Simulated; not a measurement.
# Lu8Ge4, a composed functional: a self-consistent calculation at fixed positions

Program: an electronic-structure code (development build), plane waves with its own PAW datasets. The cell is a known structure type with other elements put in, at an estimated volume. It was generated, and needn't be a real material.

## Input

Lengths are in Å, energies in eV and positions fractional. Keys for the starting density, mixing and convergence are left out.

```yaml
crystal:
  lattice:
    - [7.267294, 0.0, 0.0]
    - [0.0, 4.688785, 0.0]
    - [0.0, 0.0, 8.696002]
  atoms:
    - { symbol: Lu, position: [0.0196, 0.25, 0.6863] }
    - { symbol: Lu, position: [0.4804, 0.75, 0.1863] }
    - { symbol: Lu, position: [0.5196, 0.25, 0.8137] }
    - { symbol: Lu, position: [0.9804, 0.75, 0.3137] }
    - { symbol: Ge, position: [0.247, 0.25, 0.404] }
    - { symbol: Ge, position: [0.253, 0.75, 0.904] }
    - { symbol: Ge, position: [0.747, 0.25, 0.096] }
    - { symbol: Ge, position: [0.753, 0.75, 0.596] }
    - { symbol: Lu, position: [0.1545, 0.25, 0.0791] }
    - { symbol: Lu, position: [0.3455, 0.75, 0.5791] }
    - { symbol: Lu, position: [0.6545, 0.25, 0.4209] }
    - { symbol: Lu, position: [0.8455, 0.75, 0.9209] }
kpoints:
  mp_grid: { grid: [3, 4, 2], shift: [0.5, 0.0, 0.0] }
magnetization:
  spin_polarized: false
scf:
  occupations: { method: fermi_dirac, width: 0.0282 }
  lower_state_search: "off"
hamiltonian:
  pseudopotentials: { kind: paw }
  xc: { exchange: rpw86, correlation: pbe }
basis:
  ecutwfc: 420
```

## Result

- Free energy: -135732.2348 eV per cell, -11311.0196 eV per atom (its zero depends on the PAW datasets)
- Energy extrapolated to zero smearing: -135732.2098 eV per cell
- Valence electrons: 256
- k-points at the start of the run: 12
- Spin: not polarised

Electrons near each atom are the smooth valence density's integral over a sphere (radii in Å: Lu 1.40, Ge 1.40). The spheres may overlap, only waves up to 11 Å⁻¹ are summed, and the values aren't ionic charges.

| Atom | Electrons |
|---|---|
| Lu 1 | 22.80 |
| Lu 2 | 22.80 |
| Lu 3 | 22.80 |
| Lu 4 | 22.80 |
| Ge 5 | 13.04 |
| Ge 6 | 13.04 |
| Ge 7 | 13.04 |
| Ge 8 | 13.04 |
| Lu 9 | 22.91 |
| Lu 10 | 22.91 |
| Lu 11 | 22.91 |
| Lu 12 | 22.91 |

Long-wave Fourier components of the smooth valence density, as its integral over the cell times exp(-iG·r), in electrons:

| h k l | d, Å | Re | Im |
|---|---|---|---|
| 1 0 1 | 5.576 | 8.88 | 0.00 |
| 1 0 -1 | 5.576 | 8.88 | 0.00 |
| 0 0 2 | 4.348 | 4.40 | 0.00 |
| 0 1 1 | 4.127 | 9.75 | 0.00 |
| 0 1 -1 | 4.127 | -9.75 | 0.00 |
| 1 0 2 | 3.731 | -19.2 | 0.00 |
| 1 0 -2 | 3.731 | 19.2 | 0.00 |
| 2 0 0 | 3.634 | 3.02 | 0.00 |
| 1 1 1 | 3.589 | -15.8 | 0.00 |
| 1 1 -1 | 3.589 | -15.8 | 0.00 |
| 1 -1 1 | 3.589 | 15.8 | 0.00 |
| 1 -1 -1 | 3.589 | 15.8 | 0.00 |
| 2 0 1 | 3.353 | -17.1 | 0.00 |
| 2 0 -1 | 3.353 | 17.1 | 0.00 |

This state isn't known to be the ground state.
